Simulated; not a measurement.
# Sn2Nb2Rh2, PBE: a self-consistent calculation at fixed positions

Program: an electronic-structure code (development build), plane waves with its own PAW datasets. The cell is strained, with displaced atoms. It was generated, and needn't be a real material.

## Input

Lengths are in Å, energies in eV and positions fractional. Keys for the starting density, mixing and convergence are left out.

```yaml
crystal:
  lattice:
    - [-3.094042, 6.203678, 3.15144]
    - [3.140686, 0.011663, 3.174758]
    - [3.1654, 3.144043, -0.01305]
  atoms:
    - { symbol: Sn, position: [0.104915, 0.423329, 0.136304] }
    - { symbol: Sn, position: [0.582571, 0.801904, 0.331335] }
    - { symbol: Nb, position: [0.9758, 0.023559, 0.002785] }
    - { symbol: Nb, position: [0.481162, 0.451267, 0.028318] }
    - { symbol: Rh, position: [0.257979, 0.846361, 0.496931] }
    - { symbol: Rh, position: [0.743246, 0.241339, 0.514326] }
kpoints:
  mp_grid: { grid: [3, 5, 5], shift: [0.5, 0.5, 0.5] }
magnetization:
  spin_polarized: false
scf:
  occupations: { method: fermi_dirac }
  lower_state_search: "off"
hamiltonian:
  pseudopotentials: { kind: paw }
  xc: pbe
basis:
  ecutwfc: 420
```

## Result

- Free energy: -33955.0057 eV per cell, -5659.1676 eV per atom (its zero depends on the PAW datasets)
- Energy extrapolated to zero smearing: -33954.9101 eV per cell
- Valence electrons: 88
- k-points at the start of the run: 38
- Spin: not polarised

Electrons near each atom are the smooth valence density's integral over a sphere (radii in Å: Sn 1.40, Nb 1.40, Rh 1.40). The spheres may overlap, only waves up to 11 Å⁻¹ are summed, and the values aren't ionic charges.

| Atom | Electrons |
|---|---|
| Sn 1 | 12.86 |
| Sn 2 | 12.82 |
| Nb 3 | 11.25 |
| Nb 4 | 11.32 |
| Rh 5 | 16.45 |
| Rh 6 | 16.16 |

Long-wave Fourier components of the smooth valence density, as the integral over the cell of the density times exp(-iG·r), in electrons:

| h k l | d, Å | Re | Im |
|---|---|---|---|
| 1 0 0 | 7.208 | -2.47 | -1.08 |
| 0 1 0 | 3.822 | 2.66 | -1.30 |
| 0 1 1 | 3.803 | -9.19 | -4.07 |
| 1 0 1 | 3.795 | 8.66 | -3.11 |
| 0 0 1 | 3.661 | -6.91 | -16.1 |
| 1 1 1 | 3.641 | -13.1 | 26.5 |
| 1 -1 0 | 3.622 | -9.22 | 12.3 |
| 2 0 0 | 3.604 | -1.80 | -12.6 |
| 1 1 0 | 3.175 | 18.8 | -7.00 |
| 1 -1 -1 | 3.141 | 18.1 | 8.40 |
| 2 0 1 | 3.120 | 22.5 | -5.77 |
| 1 0 -1 | 2.908 | 10.1 | -7.07 |
| 2 1 1 | 2.884 | 5.99 | -3.56 |
| 2 -1 0 | 2.857 | -8.60 | 3.65 |

This state isn't known to be the ground state.
